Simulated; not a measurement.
# Ga23Si, PBE: a self-consistent calculation at fixed positions

Program: an electronic-structure code (development build), plane waves with its own PAW datasets. The cell is a crystal's, with a point defect. It was generated, and needn't be a real material.

## Input

Lengths are in Å, energies in eV and positions fractional. Keys for the starting density, mixing and convergence are left out.

```yaml
crystal:
  lattice:
    - [3.504278, 6.140458, 0.065865]
    - [-3.680172, 6.24202, -0.044528]
    - [0.146835, 0.016386, 9.382638]
  atoms:
    - { symbol: Ga, position: [0.144367, 0.361586, 0.076563] }
    - { symbol: Ga, position: [0.138114, 0.86666, 0.09183] }
    - { symbol: Ga, position: [0.625085, 0.374962, 0.08168] }
    - { symbol: Ga, position: [0.633463, 0.358755, 0.583302] }
    - { symbol: Ga, position: [0.640423, 0.866781, 0.091995] }
    - { symbol: Ga, position: [0.625969, 0.868454, 0.579854] }
    - { symbol: Ga, position: [0.132391, 0.367767, 0.584293] }
    - { symbol: Ga, position: [0.134758, 0.879302, 0.574859] }
    - { symbol: Ga, position: [0.492823, 0.13552, 0.413427] }
    - { symbol: Si, position: [0.50598, 0.624967, 0.432097] }
    - { symbol: Ga, position: [0.003855, 0.139589, 0.424227] }
    - { symbol: Ga, position: [0.010247, 0.132161, 0.914342] }
    - { symbol: Ga, position: [0.01, 0.613999, 0.413553] }
    - { symbol: Ga, position: [0.993477, 0.639767, 0.923399] }
    - { symbol: Ga, position: [0.499418, 0.149914, 0.912396] }
    - { symbol: Ga, position: [0.491826, 0.6296, 0.918323] }
    - { symbol: Ga, position: [0.366924, 0.002614, 0.250899] }
    - { symbol: Ga, position: [0.353107, 0.509596, 0.241598] }
    - { symbol: Ga, position: [0.84729, 0.016991, 0.248778] }
    - { symbol: Ga, position: [0.871883, 0.001557, 0.754771] }
    - { symbol: Ga, position: [0.861881, 0.508137, 0.249415] }
    - { symbol: Ga, position: [0.857133, 0.512176, 0.751583] }
    - { symbol: Ga, position: [0.366688, 0.993911, 0.74837] }
    - { symbol: Ga, position: [0.362109, 0.497872, 0.74187] }
kpoints:
  mp_grid: { grid: [3, 3, 2], shift: [0.0, 0.0, 0.0] }
magnetization:
  spin_polarized: false
scf:
  occupations: { method: fermi_dirac }
  lower_state_search: "off"
hamiltonian:
  pseudopotentials: { kind: paw }
  xc: pbe
basis:
  ecutwfc: 420
```

## Result

- Free energy: -87635.4404 eV per cell, -3651.4767 eV per atom (its zero depends on the PAW datasets)
- Energy extrapolated to zero smearing: -87635.2741 eV per cell
- Valence electrons: 303
- k-points at the start of the run: 10
- Spin: not polarised

Electrons near each atom are the smooth valence density's integral over a sphere (radii in Å: Ga 1.40, Si 1.40). The spheres may overlap, only waves up to 11 Å⁻¹ are summed, and the values aren't ionic charges.

| Atom | Electrons |
|---|---|
| Ga 1 | 12.23 |
| Ga 2 | 12.21 |
| Ga 3 | 12.32 |
| Ga 4 | 12.37 |
| Ga 5 | 12.24 |
| Ga 6 | 12.25 |
| Ga 7 | 12.30 |
| Ga 8 | 12.29 |
| Ga 9 | 12.30 |
| Si 10 | 3.36 |
| Ga 11 | 12.27 |
| Ga 12 | 12.20 |
| Ga 13 | 12.27 |
| Ga 14 | 12.21 |
| Ga 15 | 12.17 |
| Ga 16 | 12.23 |
| Ga 17 | 12.34 |
| Ga 18 | 12.27 |
| Ga 19 | 12.21 |
| Ga 20 | 12.21 |
| Ga 21 | 12.24 |
| Ga 22 | 12.20 |
| Ga 23 | 12.26 |
| Ga 24 | 12.27 |

Long-wave Fourier components of the smooth valence density, as its integral over the cell times exp(-iG·r), in electrons:

| h k l | d, Å | Re | Im |
|---|---|---|---|
| 0 0 1 | 9.379 | 7.21 | 3.38 |
| 0 1 0 | 6.289 | 4.52 | -8.60 |
| 1 1 0 | 6.189 | -6.66 | 6.43 |
| 1 0 0 | 6.135 | 6.72 | -3.10 |
| 0 1 -1 | 5.285 | -5.06 | 9.61 |
| 1 0 1 | 5.203 | -7.18 | -3.08 |
| 1 1 1 | 5.176 | 11.1 | 3.28 |
| 0 1 1 | 5.164 | -8.29 | 4.24 |
| 1 1 -1 | 5.156 | 1.93 | -6.71 |
| 1 0 -1 | 5.068 | -7.39 | 4.18 |
| 0 0 2 | 4.690 | -3.30 | -9.40 |
| 0 1 -2 | 3.805 | -6.86 | -10.2 |
| 1 0 2 | 3.778 | 5.27 | 6.85 |
| 1 1 2 | 3.745 | -5.99 | -5.20 |

This state isn't known to be the ground state.
